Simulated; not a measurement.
# FeCoS4Mn2, PBE +U with spin-orbit coupling: a self-consistent calculation at fixed positions

Program: an electronic-structure code (development build), plane waves with its own PAW datasets. The cell is a known structure type with other elements put in, at an estimated volume. It was generated, and needn't be a real material.

## Input

Lengths are in Å, energies in eV and positions fractional. Keys for the starting density, mixing and convergence are left out.

```yaml
crystal:
  lattice:
    - [0.0, 5.24447468, 0.0]
    - [5.24447468, 0.0, 0.0]
    - [2.62223734, 2.62223734, -5.2434057]
  atoms:
    - { symbol: Fe, position: [0.5, 0.5, 0.0], spin: 4, spin_axis: [-0.29607, -0.09331, -0.9506] }
    - { symbol: Co, position: [0.0, 0.0, 0.0], spin: 3, spin_axis: [-0.29607, -0.09331, -0.9506] }
    - { symbol: S, position: [0.3753, 0.3753, 0.7336] }
    - { symbol: S, position: [0.6247, 0.1089, 0.2664] }
    - { symbol: S, position: [0.8911, 0.8911, 0.7336] }
    - { symbol: S, position: [0.1089, 0.6247, 0.2664] }
    - { symbol: Mn, position: [0.75, 0.25, 0.5], spin: 4.5, spin_axis: [-0.29607, -0.09331, -0.9506] }
    - { symbol: Mn, position: [0.25, 0.75, 0.5], spin: 4.5, spin_axis: [-0.29607, -0.09331, -0.9506] }
kpoints:
  mp_grid: { grid: [4, 4, 4], shift: [0.0, 0.0, 0.0] }
magnetization:
  noncollinear: true
  spin_orbit: true
scf:
  occupations: { method: fermi_dirac }
hamiltonian:
  pseudopotentials: { kind: paw_fr }
  xc: pbe
  hubbard:
    projectors: all-electron-ortho-atomic
    sites:
      - { species: Co, l: d, u_eff: 6.01 }
      - { species: Mn, l: d, u_eff: 5.16 }
basis:
  ecutwfc: 420
```

## Result

- Free energy: -21010.6448 eV per cell, -2626.3306 eV per atom (its zero depends on the PAW datasets)
- Energy extrapolated to zero smearing: -21010.5853 eV per cell
- Valence electrons: 87
- k-points at the start of the run: 64
- Spin: spinor wavefunctions
- Total spin moment of the cell: about (2.3, 0.8, 0.0) μB

Electrons near each atom are the smooth valence density's integral over a sphere (radii in Å: Fe 1.40, Co 1.39, S 1.32, Mn 1.40). The spheres may overlap, only waves up to 11 Å⁻¹ are summed, and the values aren't ionic charges. The spin moments are the program's own, under a smooth weight round each atom that overlaps its neighbours', so an atom can show some of a neighbour's spin and they needn't add up to the total.

| Atom | Electrons | Spin moment (x, y, z), μB |
|---|---|---|
| Fe 1 | 15.43 | -2.85, -0.96, -0.05 |
| Co 2 | 16.57 | -2.25, -0.76, -0.04 |
| S 3 | 5.69 | 0.03, 0.01, 0.00 |
| S 4 | 5.69 | 0.03, 0.01, 0.00 |
| S 5 | 5.69 | 0.03, 0.01, 0.00 |
| S 6 | 5.69 | 0.03, 0.01, 0.00 |
| Mn 7 | 14.75 | 3.13, 2.44, 0.09 |
| Mn 8 | 14.75 | 3.97, -0.04, 0.04 |

Eigenvalues of the Hubbard occupation matrices (spin and orbital together):

- Co 2 3d: 0.12 0.16 0.17 0.98 0.99 0.99 0.99 0.99 0.99 0.99
- Mn 7 3d: 0.04 0.05 0.11 0.11 0.14 0.97 0.98 0.98 0.99 0.99
- Mn 8 3d: 0.04 0.05 0.11 0.11 0.14 0.97 0.98 0.98 0.99 0.99

Long-wave Fourier components of the smooth valence density, as its integral over the cell times exp(-iG·r), in electrons:

| h k l | d, Å | Re | Im |
|---|---|---|---|
| 0 0 1 | 5.243 | 1.29 | 0.00 |
| 0 1 0 | 4.691 | 1.62 | 0.00 |
| 0 1 1 | 4.691 | 1.62 | 0.00 |
| 1 0 0 | 4.691 | 1.62 | 0.00 |
| 1 0 1 | 4.691 | 1.62 | 0.00 |
| 1 1 1 | 3.708 | 3.28 | 0.00 |
| 1 -1 0 | 3.708 | 3.28 | 0.00 |
| 1 1 0 | 3.028 | 44.6 | 10.9 |
| 1 1 2 | 3.028 | 44.6 | -10.9 |
| 1 -1 1 | 3.028 | 44.6 | 10.9 |
| 1 -1 -1 | 3.028 | 44.6 | -10.9 |
| 0 1 2 | 2.909 | 0.72 | 0.00 |
| 0 1 -1 | 2.909 | 0.72 | 0.00 |
| 1 0 2 | 2.909 | 0.72 | 0.00 |

This state isn't known to be the ground state.
